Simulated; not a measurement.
# Zr2Te2, a composed functional: a self-consistent calculation at fixed positions

Program: an electronic-structure code (development build), plane waves with its own PAW datasets. The cell matches entry 9008925 of the Crystallography Open Database, at 1.044 times its volume per atom.

## Input

Lengths are in Å, energies in eV and positions fractional. Keys for the starting density, mixing and convergence are left out.

```yaml
crystal:
  lattice:
    - [4.00952399, 0.0, 0.0]
    - [-2.004762, 3.47235123, 0.0]
    - [0.0, 0.0, 6.74204553]
  atoms:
    - { symbol: Zr, position: [0.0, 0.0, 0.0] }
    - { symbol: Zr, position: [0.0, 0.0, 0.5] }
    - { symbol: Te, position: [0.33333, 0.66667, 0.25] }
    - { symbol: Te, position: [0.66666, 0.33333, 0.75] }
kpoints:
  mp_grid: { grid: [5, 5, 3], shift: [0.0, 0.0, 0.0] }
magnetization:
  spin_polarized: false
scf:
  occupations: { method: cold, width: 0.0833 }
  lower_state_search: "off"
hamiltonian:
  pseudopotentials: { kind: paw }
  xc: { exchange: { rpbe: 0.64, slater: 0.36 }, correlation: pbesol }
basis:
  ecutwfc: 420
```

## Result

- Free energy: -22124.0336 eV per cell, -5531.0084 eV per atom (its zero depends on the PAW datasets)
- Energy extrapolated to zero smearing: -22124.0303 eV per cell
- Valence electrons: 56
- k-points at the start of the run: 10
- Spin: not polarised

Electrons near each atom are the smooth valence density's integral over a sphere (radii in Å: Zr 1.40, Te 1.40). The spheres may overlap, only waves up to 11 Å⁻¹ are summed, and the values aren't ionic charges.

| Atom | Electrons |
|---|---|
| Zr 1 | 10.18 |
| Zr 2 | 10.18 |
| Te 3 | 14.39 |
| Te 4 | 14.39 |

Long-wave Fourier components of the smooth valence density, as the integral over the cell of the density times exp(-iG·r), in electrons:

| h k l | d, Å | Re | Im |
|---|---|---|---|
| 1 0 0 | 3.472 | 3.32 | 0.00 |
| 1 -1 0 | 3.472 | 3.32 | 0.00 |
| 0 1 0 | 3.472 | 3.32 | 0.00 |
| 0 0 2 | 3.371 | -7.31 | 0.00 |
| 0 1 1 | 3.087 | 16.6 | 0.00 |
| 0 1 -1 | 3.087 | -16.6 | 0.00 |
| 1 0 1 | 3.087 | -16.6 | 0.00 |
| 1 0 -1 | 3.087 | 16.6 | 0.00 |
| 1 -1 1 | 3.087 | 16.6 | 0.00 |
| 1 -1 -1 | 3.087 | -16.6 | 0.00 |
| 0 1 2 | 2.419 | 16.3 | 0.00 |
| 0 1 -2 | 2.419 | 16.3 | 0.00 |
| 1 0 2 | 2.419 | 16.3 | 0.00 |
| 1 0 -2 | 2.419 | 16.3 | 0.00 |

This state isn't known to be the ground state.
